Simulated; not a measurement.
# Ca8In4, PBE: a self-consistent calculation at fixed positions

Program: an electronic-structure code (development build), plane waves with its own PAW datasets. The cell matches entry 7222694 of the Crystallography Open Database, at 1.005 times its volume per atom.

## Input

Lengths are in Å, energies in eV and positions fractional. Keys for the starting density, mixing and convergence are left out.

```yaml
crystal:
  lattice:
    - [7.288115, 0.0, 0.0]
    - [0.0, 5.380983, 0.0]
    - [0.0, 0.0, 10.00801]
  atoms:
    - { symbol: Ca, position: [0.03433, 0.25, 0.70169] }
    - { symbol: Ca, position: [0.46567, 0.75, 0.20169] }
    - { symbol: Ca, position: [0.53433, 0.25, 0.79831] }
    - { symbol: Ca, position: [0.96567, 0.75, 0.29831] }
    - { symbol: In, position: [0.22444, 0.25, 0.38657] }
    - { symbol: In, position: [0.27556, 0.75, 0.88657] }
    - { symbol: In, position: [0.72444, 0.25, 0.11343] }
    - { symbol: In, position: [0.77556, 0.75, 0.61343] }
    - { symbol: Ca, position: [0.1739, 0.25, 0.06482] }
    - { symbol: Ca, position: [0.3261, 0.75, 0.56482] }
    - { symbol: Ca, position: [0.6739, 0.25, 0.43518] }
    - { symbol: Ca, position: [0.8261, 0.75, 0.93518] }
kpoints:
  mp_grid: { grid: [3, 4, 2], shift: [0.5, 0.5, 0.0] }
magnetization:
  spin_polarized: false
scf:
  occupations: { method: fermi_dirac }
  lower_state_search: "off"
hamiltonian:
  pseudopotentials: { kind: paw }
  xc: pbe
basis:
  ecutwfc: 420
```

## Result

- Free energy: -36931.0185 eV per cell, -3077.5849 eV per atom (its zero depends on the PAW datasets)
- Energy extrapolated to zero smearing: -36930.8604 eV per cell
- Valence electrons: 132
- k-points at the start of the run: 8
- Spin: not polarised

Electrons near each atom are the smooth valence density's integral over a sphere (radii in Å: Ca 1.40, In 1.40). The spheres may overlap, only waves up to 11 Å⁻¹ are summed, and the values aren't ionic charges.

| Atom | Electrons |
|---|---|
| Ca 1 | 8.36 |
| Ca 2 | 8.36 |
| Ca 3 | 8.36 |
| Ca 4 | 8.36 |
| In 5 | 11.47 |
| In 6 | 11.47 |
| In 7 | 11.47 |
| In 8 | 11.47 |
| Ca 9 | 8.40 |
| Ca 10 | 8.40 |
| Ca 11 | 8.40 |
| Ca 12 | 8.40 |

Long-wave Fourier components of the smooth valence density, as its integral over the cell times exp(-iG·r), in electrons:

| h k l | d, Å | Re | Im |
|---|---|---|---|
| 1 0 1 | 5.891 | -1.10 | 0.00 |
| 1 0 -1 | 5.891 | -1.10 | 0.00 |
| 0 0 2 | 5.004 | 1.94 | 0.00 |
| 0 1 1 | 4.739 | -10.1 | 0.00 |
| 0 1 -1 | 4.739 | 10.1 | 0.00 |
| 1 0 2 | 4.125 | 16.1 | 0.00 |
| 1 0 -2 | 4.125 | -16.1 | 0.00 |
| 1 1 1 | 3.973 | 7.50 | 0.00 |
| 1 1 -1 | 3.973 | 7.50 | 0.00 |
| 1 -1 1 | 3.973 | -7.50 | 0.00 |
| 1 -1 -1 | 3.973 | -7.50 | 0.00 |
| 2 0 0 | 3.644 | -25.2 | 0.00 |
| 2 0 1 | 3.424 | -5.15 | 0.00 |
| 2 0 -1 | 3.424 | 5.15 | 0.00 |

This state isn't known to be the ground state.
